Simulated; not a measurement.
# RbHgF3, a composed functional: a self-consistent calculation at fixed positions

Program: an electronic-structure code (development build), plane waves with its own PAW datasets. The cell matches entry 1527534 of the Crystallography Open Database, at 0.996 times its volume per atom.

## Input

Lengths are in Å, energies in eV and positions fractional. Keys for the starting density, mixing and convergence are left out.

```yaml
crystal:
  lattice:
    - [4.463954, 0.0, 0.0]
    - [0.0, 4.463954, 0.0]
    - [0.0, 0.0, 4.463954]
  atoms:
    - { symbol: Rb, position: [0.0, 0.0, 0.0] }
    - { symbol: Hg, position: [0.5, 0.5, 0.5] }
    - { symbol: F, position: [0.0, 0.5, 0.5] }
    - { symbol: F, position: [0.5, 0.0, 0.5] }
    - { symbol: F, position: [0.5, 0.5, 0.0] }
kpoints:
  mp_grid: { grid: [4, 4, 4], shift: [0.0, 0.0, 0.0] }
magnetization:
  spin_polarized: false
scf:
  occupations: { method: fermi_dirac }
  lower_state_search: "off"
hamiltonian:
  pseudopotentials: { kind: paw }
  xc: { exchange: { rpbe: 0.56, pbe: 0.44 }, correlation: lyp }
basis:
  ecutwfc: 420
```

## Result

- Free energy: -19510.6998 eV per cell, -3902.1400 eV per atom (its zero depends on the PAW datasets)
- Energy extrapolated to zero smearing: -19510.6980 eV per cell
- Valence electrons: 50
- k-points at the start of the run: 10
- Spin: not polarised

Electrons near each atom are the smooth valence density's integral over a sphere (radii in Å: Rb 1.40, Hg 1.40, F 0.96). The spheres may overlap, only waves up to 11 Å⁻¹ are summed, and the values aren't ionic charges.

| Atom | Electrons |
|---|---|
| Rb 1 | 7.44 |
| Hg 2 | 18.52 |
| F 3 | 6.69 |
| F 4 | 6.69 |
| F 5 | 6.69 |

Long-wave Fourier components of the smooth valence density, as its integral over the cell times exp(-iG·r), in electrons:

| h k l | d, Å | Re | Im |
|---|---|---|---|
| 0 0 1 | 4.464 | -16.1 | 0.00 |
| 0 1 0 | 4.464 | -16.1 | 0.00 |
| 1 0 0 | 4.464 | -16.1 | 0.00 |
| 0 1 1 | 3.156 | 11.7 | 0.00 |
| 0 1 -1 | 3.156 | 11.7 | 0.00 |
| 1 0 1 | 3.156 | 11.7 | 0.00 |
| 1 0 -1 | 3.156 | 11.7 | 0.00 |
| 1 1 0 | 3.156 | 11.7 | 0.00 |
| 1 -1 0 | 3.156 | 11.7 | 0.00 |
| 1 1 1 | 2.577 | 7.47 | 0.00 |
| 1 1 -1 | 2.577 | 7.47 | 0.00 |
| 1 -1 1 | 2.577 | 7.47 | 0.00 |
| 1 -1 -1 | 2.577 | 7.47 | 0.00 |
| 0 0 2 | 2.232 | 25.1 | 0.00 |

This state isn't known to be the ground state.
